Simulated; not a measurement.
# F6BaPb, PBEsol with spin-orbit coupling: a self-consistent calculation at fixed positions

Program: an electronic-structure code (development build), plane waves with its own PAW datasets. The cell is strained, with displaced atoms. It was generated, and needn't be a real material.

## Input

Lengths are in Å, energies in eV and positions fractional. Keys for the starting density, mixing and convergence are left out.

```yaml
crystal:
  lattice:
    - [4.902265, 0.009199, -0.0056]
    - [-0.573862, 4.903451, -0.036744]
    - [-0.589738, -0.700157, 4.865269]
  atoms:
    - { symbol: F, position: [0.233536, 0.23627, 0.852021] }
    - { symbol: F, position: [0.880486, 0.29904, 0.238547] }
    - { symbol: F, position: [0.267949, 0.841375, 0.292027] }
    - { symbol: F, position: [0.671005, 0.766263, 0.139998] }
    - { symbol: F, position: [0.764335, 0.07811, 0.719109] }
    - { symbol: F, position: [0.136212, 0.735032, 0.760294] }
    - { symbol: Ba, position: [0.508667, 0.480062, 0.434013] }
    - { symbol: Pb, position: [0.966773, 0.958893, 0.02673] }
kpoints:
  mp_grid: { grid: [4, 4, 4], shift: [0.5, 0.0, 0.0] }
magnetization:
  noncollinear: true
  spin_orbit: true
scf:
  occupations: { method: fermi_dirac, width: 0.0204 }
hamiltonian:
  pseudopotentials: { kind: paw_fr }
  xc: pbesol
basis:
  ecutwfc: 420
```

## Result

- Free energy: -22464.0267 eV per cell, -2808.0033 eV per atom (its zero depends on the PAW datasets)
- Energy extrapolated to zero smearing: -22464.0267 eV per cell
- Valence electrons: 66
- k-points at the start of the run: 32
- Spin: spinor wavefunctions, with every site's spin moment under 0.01 μB

Electrons near each atom are the smooth valence density's integral over a sphere (radii in Å: F 0.96, Ba 1.40, Pb 1.40). The spheres may overlap, only waves up to 11 Å⁻¹ are summed, and the values aren't ionic charges.

| Atom | Electrons |
|---|---|
| F 1 | 6.68 |
| F 2 | 6.77 |
| F 3 | 6.73 |
| F 4 | 6.85 |
| F 5 | 6.76 |
| F 6 | 6.74 |
| Ba 7 | 7.41 |
| Pb 8 | 13.09 |

Long-wave Fourier components of the smooth valence density, as the integral over the cell of the density times exp(-iG·r), in electrons:

| h k l | d, Å | Re | Im |
|---|---|---|---|
| 0 0 1 | 4.859 | 10.4 | -3.78 |
| 0 1 0 | 4.849 | 11.7 | 4.41 |
| 1 0 0 | 4.824 | 10.3 | 1.13 |
| 0 1 -1 | 3.723 | 5.82 | -1.64 |
| 1 0 -1 | 3.687 | 5.68 | -2.23 |
| 1 -1 0 | 3.672 | 6.43 | 4.49 |
| 1 1 0 | 3.213 | 14.0 | 0.76 |
| 1 0 1 | 3.209 | 16.3 | 5.05 |
| 0 1 1 | 3.201 | 15.0 | 5.25 |
| 1 1 -1 | 2.953 | 12.5 | 3.63 |
| 1 -1 1 | 2.942 | 11.8 | 3.14 |
| 1 -1 -1 | 2.918 | 10.7 | 0.57 |
| 1 1 1 | 2.472 | -18.6 | -1.21 |
| 0 0 2 | 2.430 | -13.2 | 0.01 |

This state isn't known to be the ground state.
